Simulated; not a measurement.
# F6CrNa2, r2SCAN: a self-consistent calculation at fixed positions

Program: an electronic-structure code (development build), plane waves with its own PAW datasets. The cell is a known structure type with other elements put in, at an estimated volume. It was generated, and needn't be a real material.

## Input

Lengths are in Å, energies in eV and positions fractional. Keys for the starting density, mixing and convergence are left out.

```yaml
crystal:
  lattice:
    - [0.0, 4.049399, 4.049399]
    - [4.049399, 0.0, 4.049399]
    - [4.049399, 4.049399, 0.0]
  atoms:
    - { symbol: F, position: [0.808, 0.192, 0.192] }
    - { symbol: F, position: [0.192, 0.808, 0.192] }
    - { symbol: F, position: [0.192, 0.808, 0.808] }
    - { symbol: F, position: [0.808, 0.192, 0.808] }
    - { symbol: F, position: [0.192, 0.192, 0.808] }
    - { symbol: F, position: [0.808, 0.808, 0.192] }
    - { symbol: Cr, position: [0.0, 0.0, 0.0] }
    - { symbol: Na, position: [0.25, 0.25, 0.25] }
    - { symbol: Na, position: [0.75, 0.75, 0.75] }
kpoints:
  mp_grid: { grid: [4, 4, 4], shift: [0.0, 0.0, 0.0] }
magnetization:
  spin_polarized: false
scf:
  occupations: { method: fermi_dirac }
  lower_state_search: "off"
hamiltonian:
  pseudopotentials: { kind: paw }
  xc: r2scan
basis:
  ecutwfc: 500
```

## Result

- Free energy: -11216.0014 eV per cell, -1246.2224 eV per atom (its zero depends on the PAW datasets)
- Energy extrapolated to zero smearing: -11215.8362 eV per cell
- Valence electrons: 74
- k-points at the start of the run: 8
- Spin: not polarised

Electrons near each atom are the smooth valence density's integral over a sphere (radii in Å: F 0.96, Cr 1.40, Na 1.40). The spheres may overlap, only waves up to 11 Å⁻¹ are summed, and the values aren't ionic charges.

| Atom | Electrons |
|---|---|
| F 1 | 7.00 |
| F 2 | 7.00 |
| F 3 | 7.00 |
| F 4 | 7.00 |
| F 5 | 7.00 |
| F 6 | 7.00 |
| Cr 7 | 22.62 |
| Na 8 | 8.06 |
| Na 9 | 8.06 |

Long-wave Fourier components of the smooth valence density, as its integral over the cell times exp(-iG·r), in electrons:

| h k l | d, Å | Re | Im |
|---|---|---|---|
| 0 0 1 | 4.676 | 25.0 | 0.00 |
| 0 1 0 | 4.676 | 25.0 | 0.00 |
| 1 0 0 | 4.676 | 25.0 | 0.00 |
| 1 1 1 | 4.676 | 25.0 | 0.00 |
| 0 1 1 | 4.049 | 11.7 | 0.00 |
| 1 0 1 | 4.049 | 11.7 | 0.00 |
| 1 1 0 | 4.049 | 11.7 | 0.00 |
| 0 1 -1 | 2.863 | 16.7 | 0.00 |
| 1 0 -1 | 2.863 | 16.7 | 0.00 |
| 1 1 2 | 2.863 | 16.7 | 0.00 |
| 1 2 1 | 2.863 | 16.7 | 0.00 |
| 1 -1 0 | 2.863 | 16.7 | 0.00 |
| 2 1 1 | 2.863 | 16.7 | 0.00 |
| 0 1 2 | 2.442 | 6.27 | 0.00 |

This state isn't known to be the ground state.
